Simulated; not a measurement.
# Rh2LuGe2, a composed functional: a self-consistent calculation at fixed positions

Program: an electronic-structure code (development build), plane waves with its own PAW datasets. The cell is a known structure type with other elements put in, then strained and with its atoms displaced. It was generated, and needn't be a real material.

## Input

Lengths are in Å, energies in eV and positions fractional. Keys for the starting density, mixing and convergence are left out.

```yaml
crystal:
  lattice:
    - [-0.012819, 3.990134, 0.05497]
    - [3.9897, -0.012819, -1.7e-05]
    - [1.988461, 1.920838, -4.880482]
  atoms:
    - { symbol: Rh, position: [0.723351, 0.288099, 0.45643] }
    - { symbol: Rh, position: [0.284546, 0.685406, 0.520217] }
    - { symbol: Lu, position: [0.127374, 0.042657, 0.9291] }
    - { symbol: Ge, position: [0.403747, 0.354067, 0.232115] }
    - { symbol: Ge, position: [0.704665, 0.659896, 0.680312] }
kpoints:
  mp_grid: { grid: [5, 5, 4], shift: [0.5, 0.0, 0.5] }
magnetization:
  spin_polarized: false
scf:
  occupations: { method: fermi_dirac }
  lower_state_search: "off"
hamiltonian:
  pseudopotentials: { kind: paw }
  xc: { exchange: r2scan, correlation: pbe }
basis:
  ecutwfc: 500
```

## Result

- Free energy: -36176.0088 eV per cell, -7235.2018 eV per atom (its zero depends on the PAW datasets)
- Energy extrapolated to zero smearing: -36175.9626 eV per cell
- Valence electrons: 87
- k-points at the start of the run: 50
- Spin: not polarised

Electrons near each atom are the smooth valence density's integral over a sphere (radii in Å: Rh 1.40, Lu 1.40, Ge 1.40). The spheres may overlap, only waves up to 11 Å⁻¹ are summed, and the values aren't ionic charges.

| Atom | Electrons |
|---|---|
| Rh 1 | 17.23 |
| Rh 2 | 17.22 |
| Lu 3 | 22.94 |
| Ge 4 | 13.97 |
| Ge 5 | 14.24 |

Long-wave Fourier components of the smooth valence density, as the integral over the cell of the density times exp(-iG·r), in electrons:

| h k l | d, Å | Re | Im |
|---|---|---|---|
| 0 0 1 | 4.907 | -12.3 | 6.08 |
| 1 0 0 | 3.731 | -3.43 | -9.50 |
| 0 1 0 | 3.696 | -1.88 | -5.22 |
| 0 1 1 | 3.696 | 6.76 | 0.30 |
| 1 0 1 | 3.660 | 12.3 | -5.19 |
| 1 -1 0 | 2.830 | 14.5 | -12.0 |
| 1 1 1 | 2.812 | 11.5 | -14.4 |
| 1 0 -1 | 2.564 | 17.6 | -23.8 |
| 0 1 -1 | 2.530 | 35.7 | -14.9 |
| 0 1 2 | 2.529 | 26.1 | 16.1 |
| 1 0 2 | 2.496 | 18.8 | 3.10 |
| 1 -1 -1 | 2.472 | 23.0 | -14.2 |
| 1 1 0 | 2.460 | 19.5 | -9.97 |
| 0 0 2 | 2.453 | 11.5 | 5.46 |

This state isn't known to be the ground state.
